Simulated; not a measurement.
# NiSb4, r2SCAN: a self-consistent calculation at fixed positions

Program: an electronic-structure code (development build), plane waves with its own PAW datasets. The cell is a crystal's, with a point defect. It was generated, and needn't be a real material.

## Input

Lengths are in Å, energies in eV and positions fractional. Keys for the starting density, mixing and convergence are left out.

```yaml
crystal:
  lattice:
    - [5.129268, 0.00869, -0.05549]
    - [0.010593, 6.485719, 0.00389]
    - [-0.04112, 0.002365, 4.005594]
  atoms:
    - { symbol: Ni, position: [4.8e-05, 0.987555, 0.003535] }
    - { symbol: Sb, position: [0.229117, 0.36091, 0.020291] }
    - { symbol: Sb, position: [0.757527, 0.594387, 0.97271] }
    - { symbol: Sb, position: [0.757106, 0.15358, 0.540387] }
    - { symbol: Sb, position: [0.27285, 0.866589, 0.500966] }
kpoints:
  mp_grid: { grid: [4, 3, 5], shift: [0.5, 0.5, 0.0] }
magnetization:
  spin_polarized: false
scf:
  occupations: { method: gaussian, width: 0.0124 }
  lower_state_search: "off"
hamiltonian:
  pseudopotentials: { kind: paw }
  xc: r2scan
basis:
  ecutwfc: 500
```

## Result

- Free energy: -31840.8174 eV per cell, -6368.1635 eV per atom (its zero depends on the PAW datasets)
- Energy extrapolated to zero smearing: -31840.8173 eV per cell
- Valence electrons: 78
- k-points at the start of the run: 30
- Spin: not polarised

Electrons near each atom are the smooth valence density's integral over a sphere (radii in Å: Ni 1.38, Sb 1.40). The spheres may overlap, only waves up to 11 Å⁻¹ are summed, and the values aren't ionic charges.

| Atom | Electrons |
|---|---|
| Ni 1 | 17.75 |
| Sb 2 | 12.98 |
| Sb 3 | 12.93 |
| Sb 4 | 13.03 |
| Sb 5 | 13.03 |

Long-wave Fourier components of the smooth valence density, as its integral over the cell times exp(-iG·r), in electrons:

| h k l | d, Å | Re | Im |
|---|---|---|---|
| 0 1 0 | 6.486 | 13.8 | -2.42 |
| 1 0 0 | 5.128 | 17.2 | 0.20 |
| 1 1 0 | 4.029 | 15.8 | -4.24 |
| 1 -1 0 | 4.016 | 10.5 | -1.93 |
| 0 0 1 | 4.005 | 15.4 | 2.90 |
| 0 1 1 | 3.409 | -11.5 | 0.14 |
| 0 1 -1 | 3.406 | -11.7 | -0.94 |
| 0 2 0 | 3.243 | 11.6 | 3.33 |
| 1 0 -1 | 3.189 | 21.6 | 0.48 |
| 1 0 1 | 3.125 | 11.5 | -0.11 |
| 1 1 -1 | 2.863 | -11.9 | -0.64 |
| 1 -1 -1 | 2.861 | 36.1 | -0.26 |
| 1 1 1 | 2.818 | -10.3 | 2.54 |
| 1 -1 1 | 2.812 | 37.1 | -4.19 |

This state isn't known to be the ground state.
